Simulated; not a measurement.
# LiBO4SiGa, Hartree-Fock: a self-consistent calculation at fixed positions

Program: an electronic-structure code (development build), plane waves with its own PAW datasets. The cell is a crystal's, with a point defect. It was generated, and needn't be a real material.

## Input

Lengths are in Å, energies in eV and positions fractional. Keys for the starting density, mixing and convergence are left out.

```yaml
crystal:
  lattice:
    - [-0.016101, 4.849572, -0.018293]
    - [4.895862, -0.016101, -0.006693]
    - [2.445061, 2.430893, -3.795763]
  atoms:
    - { symbol: Li, position: [0.509568, 0.468441, 0.011855] }
    - { symbol: B, position: [0.729602, 0.27552, 0.50432] }
    - { symbol: O, position: [0.317702, 0.413273, 0.6787] }
    - { symbol: O, position: [0.585922, 0.990953, 0.286142] }
    - { symbol: O, position: [0.984914, 0.839539, 0.771972] }
    - { symbol: O, position: [0.083684, 0.716757, 0.268641] }
    - { symbol: Si, position: [0.999261, 0.002539, 0.99116] }
    - { symbol: Ga, position: [0.038291, 0.530215, 0.027685] }
kpoints:
  mp_grid: { grid: [3, 3, 3], shift: [0, 0, 0] }
magnetization:
  spin_polarized: false
scf:
  occupations: { method: fermi_dirac, width: 0.0216 }
hamiltonian:
  pseudopotentials: { kind: paw }
  xc: hf
total_charge: 1
basis:
  ecutwfc: 420
```

## Result

The hybrid ran on the mesh above. Its free energy and density were then corrected to a 5×5×5 mesh, by adding the change that a PBE run showed between the two meshes.

- Free energy: -6960.2326 eV per cell, -870.0291 eV per atom (its zero depends on the PAW datasets)
- Valence electrons: 46
- k-points at the start of the run: 14
- Spin: not polarised

Electrons near each atom are the smooth valence density's integral over a sphere (radii in Å: Li 1.40, B 1.15, O 0.95, Si 1.40, Ga 1.40). The spheres may overlap, only waves up to 11 Å⁻¹ are summed, and the values aren't ionic charges.

| Atom | Electrons |
|---|---|
| Li 1 | 2.56 |
| B 2 | 2.04 |
| O 3 | 5.66 |
| O 4 | 5.65 |
| O 5 | 6.06 |
| O 6 | 5.83 |
| Si 7 | 5.50 |
| Ga 8 | 13.88 |

Long-wave Fourier components of the smooth valence density, as its integral over the cell times exp(-iG·r), in electrons:

| h k l | d, Å | Re | Im |
|---|---|---|---|
| 0 1 1 | 4.116 | -5.09 | 0.73 |
| 0 1 0 | 4.105 | -8.06 | 7.27 |
| 1 0 1 | 4.097 | 15.2 | -0.23 |
| 1 0 0 | 4.069 | 12.5 | -4.82 |
| 0 0 1 | 3.783 | 8.50 | -2.74 |
| 1 -1 0 | 3.457 | -8.15 | -2.42 |
| 1 1 1 | 3.434 | -6.53 | 7.57 |
| 1 -1 1 | 2.556 | -4.84 | 11.6 |
| 1 1 2 | 2.552 | -2.07 | -5.77 |
| 1 -1 -1 | 2.548 | -5.88 | -14.8 |
| 1 1 0 | 2.534 | -5.61 | 16.8 |
| 0 2 1 | 2.448 | 0.14 | -4.98 |
| 2 0 1 | 2.425 | 0.26 | -7.24 |
| 0 1 2 | 2.245 | -13.0 | 2.27 |

This state isn't known to be the ground state.
